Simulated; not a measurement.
# InTbAu2, a composed functional: a self-consistent calculation at fixed positions

Program: an electronic-structure code (development build), plane waves with its own PAW datasets. The cell matches entry 1510429 of the Crystallography Open Database, at 0.992 times its volume per atom.

## Input

Lengths are in Å, energies in eV and positions fractional. Keys for the starting density, mixing and convergence are left out.

```yaml
crystal:
  lattice:
    - [0.0, 3.447564, 3.447564]
    - [3.447564, 0.0, 3.447564]
    - [3.447564, 3.447564, 0.0]
  atoms:
    - { symbol: In, position: [0.0, 0.0, 0.0] }
    - { symbol: Tb, position: [0.5, 0.5, 0.5] }
    - { symbol: Au, position: [0.25, 0.25, 0.25] }
    - { symbol: Au, position: [0.75, 0.75, 0.75] }
kpoints:
  mp_grid: { grid: [5, 5, 5], shift: [0.0, 0.0, 0.0] }
magnetization:
  spin_polarized: false
scf:
  occupations: { method: methfessel_paxton, width: 0.0424 }
  lower_state_search: "off"
hamiltonian:
  pseudopotentials: { kind: paw }
  xc: { exchange: { rpw86: 0.28, slater: 0.72 }, correlation: pbesol }
basis:
  ecutwfc: 420
```

## Result

- Free energy: -41077.5152 eV per cell, -10269.3788 eV per atom (its zero depends on the PAW datasets)
- Energy extrapolated to zero smearing: -41077.5118 eV per cell
- Valence electrons: 70
- k-points at the start of the run: 10
- Spin: not polarised

Electrons near each atom are the smooth valence density's integral over a sphere (radii in Å: In 1.40, Tb 1.40, Au 1.40). The spheres may overlap, only waves up to 11 Å⁻¹ are summed, and the values aren't ionic charges.

| Atom | Electrons |
|---|---|
| In 1 | 11.49 |
| Tb 2 | 16.95 |
| Au 3 | 17.88 |
| Au 4 | 17.88 |

Long-wave Fourier components of the smooth valence density, as its integral over the cell times exp(-iG·r), in electrons:

| h k l | d, Å | Re | Im |
|---|---|---|---|
| 0 0 1 | 3.981 | -4.68 | 0.00 |
| 0 1 0 | 3.981 | -4.68 | 0.00 |
| 1 0 0 | 3.981 | -4.68 | 0.00 |
| 1 1 1 | 3.981 | -4.68 | 0.00 |
| 0 1 1 | 3.448 | -4.88 | 0.00 |
| 1 0 1 | 3.448 | -4.88 | 0.00 |
| 1 1 0 | 3.448 | -4.88 | 0.00 |
| 0 1 -1 | 2.438 | 34.5 | 0.00 |
| 1 0 -1 | 2.438 | 34.5 | 0.00 |
| 1 1 2 | 2.438 | 34.5 | 0.00 |
| 1 2 1 | 2.438 | 34.5 | 0.00 |
| 1 -1 0 | 2.438 | 34.5 | 0.00 |
| 2 1 1 | 2.438 | 34.5 | 0.00 |
| 0 1 2 | 2.079 | -3.11 | 0.00 |

This state isn't known to be the ground state.
